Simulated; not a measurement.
# K2Ho2S4, PBE: a self-consistent calculation at fixed positions

Program: an electronic-structure code (development build), plane waves with its own PAW datasets. The cell is strained, with displaced atoms. It was generated, and needn't be a real material.

## Input

Lengths are in Å, energies in eV and positions fractional. Keys for the starting density, mixing and convergence are left out.

```yaml
crystal:
  lattice:
    - [5.862192, 3.3824, -0.002254]
    - [-1.950285, 3.375855, 0.009816]
    - [1.943088, 1.141744, 7.069361]
  atoms:
    - { symbol: K, position: [0.004738, 0.013306, 0.99836] }
    - { symbol: K, position: [0.498311, 0.525119, 0.994572] }
    - { symbol: Ho, position: [0.996694, 0.519986, 0.499649] }
    - { symbol: Ho, position: [0.493139, 0.995485, 0.498309] }
    - { symbol: S, position: [0.256623, 0.523366, 0.704728] }
    - { symbol: S, position: [0.768853, 0.003449, 0.712604] }
    - { symbol: S, position: [0.232245, 0.990457, 0.308645] }
    - { symbol: S, position: [0.735828, 0.511907, 0.292666] }
kpoints:
  mp_grid: { grid: [3, 5, 3], shift: [0.5, 0.5, 0.0] }
magnetization:
  spin_polarized: false
scf:
  occupations: { method: fermi_dirac }
  lower_state_search: "off"
hamiltonian:
  pseudopotentials: { kind: paw }
  xc: pbe
basis:
  ecutwfc: 420
```

## Result

- Free energy: -29330.8944 eV per cell, -3666.3618 eV per atom (its zero depends on the PAW datasets)
- Energy extrapolated to zero smearing: -29330.2415 eV per cell
- Valence electrons: 84
- k-points at the start of the run: 23
- Spin: not polarised

Electrons near each atom are the smooth valence density's integral over a sphere (radii in Å: K 1.40, Ho 1.40, S 1.32). The spheres may overlap, only waves up to 11 Å⁻¹ are summed, and the values aren't ionic charges.

| Atom | Electrons |
|---|---|
| K 1 | 7.90 |
| K 2 | 7.89 |
| Ho 3 | 19.04 |
| Ho 4 | 19.01 |
| S 5 | 5.44 |
| S 6 | 5.41 |
| S 7 | 5.47 |
| S 8 | 5.42 |

Long-wave Fourier components of the smooth valence density, as the integral over the cell of the density times exp(-iG·r), in electrons:

| h k l | d, Å | Re | Im |
|---|---|---|---|
| 0 0 1 | 7.070 | -28.3 | 0.30 |
| 1 0 0 | 6.449 | 0.53 | -0.72 |
| 1 0 1 | 5.704 | -0.04 | 1.09 |
| 1 0 -1 | 4.175 | -0.25 | 0.48 |
| 0 1 0 | 3.899 | 0.21 | 3.90 |
| 1 0 2 | 3.593 | 0.03 | -1.69 |
| 0 0 2 | 3.535 | 29.9 | 1.56 |
| 0 1 1 | 3.421 | -0.21 | -2.21 |
| 0 1 -1 | 3.407 | -0.23 | -2.03 |
| 2 0 1 | 3.341 | -16.4 | -1.99 |
| 1 -1 0 | 3.339 | -17.1 | -1.08 |
| 1 1 0 | 3.333 | -16.1 | -1.00 |
| 2 0 0 | 3.224 | 27.2 | 1.37 |
| 1 1 1 | 3.222 | 27.0 | -0.67 |

This state isn't known to be the ground state. Spin polarisation was switched off, and a magnetic state may lie much lower.
